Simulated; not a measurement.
# Os2V2, a composed functional: a self-consistent calculation at fixed positions

Program: an electronic-structure code (development build), plane waves with its own PAW datasets. The cell is a known structure type with other elements put in, at an estimated volume. It was generated, and needn't be a real material.

## Input

Lengths are in Å, energies in eV and positions fractional. Keys for the starting density, mixing and convergence are left out.

```yaml
crystal:
  lattice:
    - [1.62064, 2.807028, 0.0]
    - [-1.62064, 2.807028, 0.0]
    - [0.0, 0.0, 5.302947]
  atoms:
    - { symbol: Os, position: [0.0, 0.0, 0.0], spin: 2.0 }
    - { symbol: Os, position: [0.0, 0.0, 0.5], spin: 2.0 }
    - { symbol: V, position: [0.3333, 0.3334, 0.25], spin: 2.0 }
    - { symbol: V, position: [0.6666, 0.6667, 0.75], spin: 2.0 }
kpoints:
  mp_grid: { grid: [4, 4, 2], shift: [0, 0, 0] }
magnetization:
  spin_polarized: true
scf:
  occupations: { method: fermi_dirac, width: 0.0142 }
hamiltonian:
  pseudopotentials: { kind: paw }
  xc:
    exchange: pbe
    correlation: pbe
    exx: { coeff: 0.341, omega: 0.252 }
basis:
  ecutwfc: 420
```

## Result

The hybrid ran on the mesh above. Its free energy and density were then corrected to a 6×6×4 mesh, by adding the change that a PBE run showed between the two meshes.

- Free energy: -28588.5122 eV per cell, -7147.1280 eV per atom (its zero depends on the PAW datasets)
- Valence electrons: 58
- k-points at the start of the run: 14
- Spin: collinear
- Total spin moment of the cell: about 0.1 μB

Electrons near each atom are the smooth valence density's integral over a sphere (radii in Å: Os 1.40, V 1.40). The spheres may overlap, only waves up to 11 Å⁻¹ are summed, and the values aren't ionic charges. The spin moments are the program's own, from other spheres that don't overlap.

| Atom | Electrons | Spin moment, μB |
|---|---|---|
| Os 1 | 15.99 | 0.15 |
| Os 2 | 15.99 | 0.15 |
| V 3 | 13.83 | -0.08 |
| V 4 | 13.83 | -0.08 |

Long-wave Fourier components of the smooth valence density, as its integral over the cell times exp(-iG·r), in electrons:

| h k l | d, Å | Re | Im |
|---|---|---|---|
| 0 1 0 | 2.807 | 9.10 | 0.00 |
| 1 0 0 | 2.807 | 9.10 | 0.00 |
| 1 1 0 | 2.807 | 9.10 | 0.00 |
| 0 0 2 | 2.651 | 0.80 | 0.00 |
| 0 1 1 | 2.481 | -12.3 | 0.00 |
| 0 1 -1 | 2.481 | 12.3 | 0.00 |
| 1 0 1 | 2.481 | -12.3 | 0.00 |
| 1 0 -1 | 2.481 | 12.3 | 0.00 |
| 1 1 1 | 2.481 | 12.3 | 0.00 |
| 1 1 -1 | 2.481 | -12.3 | 0.00 |
| 0 1 2 | 1.927 | 14.8 | 0.00 |
| 0 1 -2 | 1.927 | 14.8 | 0.00 |
| 1 0 2 | 1.927 | 14.8 | 0.00 |
| 1 0 -2 | 1.927 | 14.8 | 0.00 |

This state isn't known to be the ground state.
